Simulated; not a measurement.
# Pu2O4, r2SCAN: a self-consistent calculation at fixed positions

Program: an electronic-structure code (development build), plane waves with its own PAW datasets. The cell is a known structure type with other elements put in, at an estimated volume. It was generated, and needn't be a real material.

## Input

Lengths are in Å, energies in eV and positions fractional. Keys for the starting density, mixing and convergence are left out.

```yaml
crystal:
  lattice:
    - [2.726256, 2.726256, 0.0]
    - [-2.726256, 2.726256, 0.0]
    - [0.0, 0.0, 5.452512]
  atoms:
    - { symbol: Pu, position: [0.0, 0.0, 0.0], spin: 4.0 }
    - { symbol: Pu, position: [0.5, 0.5, 0.5], spin: 4.0 }
    - { symbol: O, position: [0.5, 0.0, 0.25] }
    - { symbol: O, position: [0.0, 0.5, 0.75] }
    - { symbol: O, position: [0.5, 0.0, 0.75] }
    - { symbol: O, position: [0.0, 0.5, 0.25] }
kpoints:
  mp_grid: { grid: [5, 5, 4], shift: [0.5, 0.5, 0.0] }
magnetization:
  spin_polarized: true
scf:
  occupations: { method: gaussian, width: 0.0292 }
hamiltonian:
  pseudopotentials: { kind: paw }
  xc: r2scan
basis:
  ecutwfc: 500
```

## Result

- Free energy: -32442.3119 eV per cell, -5407.0520 eV per atom (its zero depends on the PAW datasets)
- Energy extrapolated to zero smearing: -32442.3119 eV per cell
- Valence electrons: 56
- k-points at the start of the run: 51 (the crystal's symmetry wasn't imposed)
- Spin: collinear
- Total spin moment of the cell: about 8.0 μB

Electrons near each atom are the smooth valence density's integral over a sphere (radii in Å: Pu 1.40, O 0.95). The spheres may overlap, only waves up to 11 Å⁻¹ are summed, and the values aren't ionic charges. The spin moments are the program's own, from other spheres that don't overlap.

| Atom | Electrons | Spin moment, μB |
|---|---|---|
| Pu 1 | 13.16 | 3.70 |
| Pu 2 | 13.16 | 3.70 |
| O 3 | 5.74 | -0.04 |
| O 4 | 5.74 | -0.04 |
| O 5 | 5.74 | -0.04 |
| O 6 | 5.74 | -0.04 |

Long-wave Fourier components of the smooth valence density, as the integral over the cell of the density times exp(-iG·r), in electrons:

| h k l | d, Å | Re | Im |
|---|---|---|---|
| 0 1 1 | 3.148 | 15.7 | 0.00 |
| 0 1 -1 | 3.148 | 15.7 | 0.00 |
| 1 0 1 | 3.148 | 15.7 | 0.00 |
| 1 0 -1 | 3.148 | 15.7 | 0.00 |
| 0 0 2 | 2.726 | -4.21 | 0.00 |
| 1 1 0 | 2.726 | -4.22 | 0.00 |
| 1 -1 0 | 2.726 | -4.22 | 0.00 |
| 1 1 -1 | 2.438 | -0.02 | 0.00 |
| 1 -1 -1 | 2.438 | 0.02 | 0.00 |
| 0 2 0 | 1.928 | 17.7 | 0.00 |
| 1 1 2 | 1.928 | 17.8 | 0.00 |
| 1 1 -2 | 1.928 | 17.8 | 0.00 |
| 1 -1 2 | 1.928 | 17.8 | 0.00 |
| 1 -1 -2 | 1.928 | 17.8 | 0.00 |

This state isn't known to be the ground state. An open f shell has many self-consistent states, and a run often ends in a higher one.
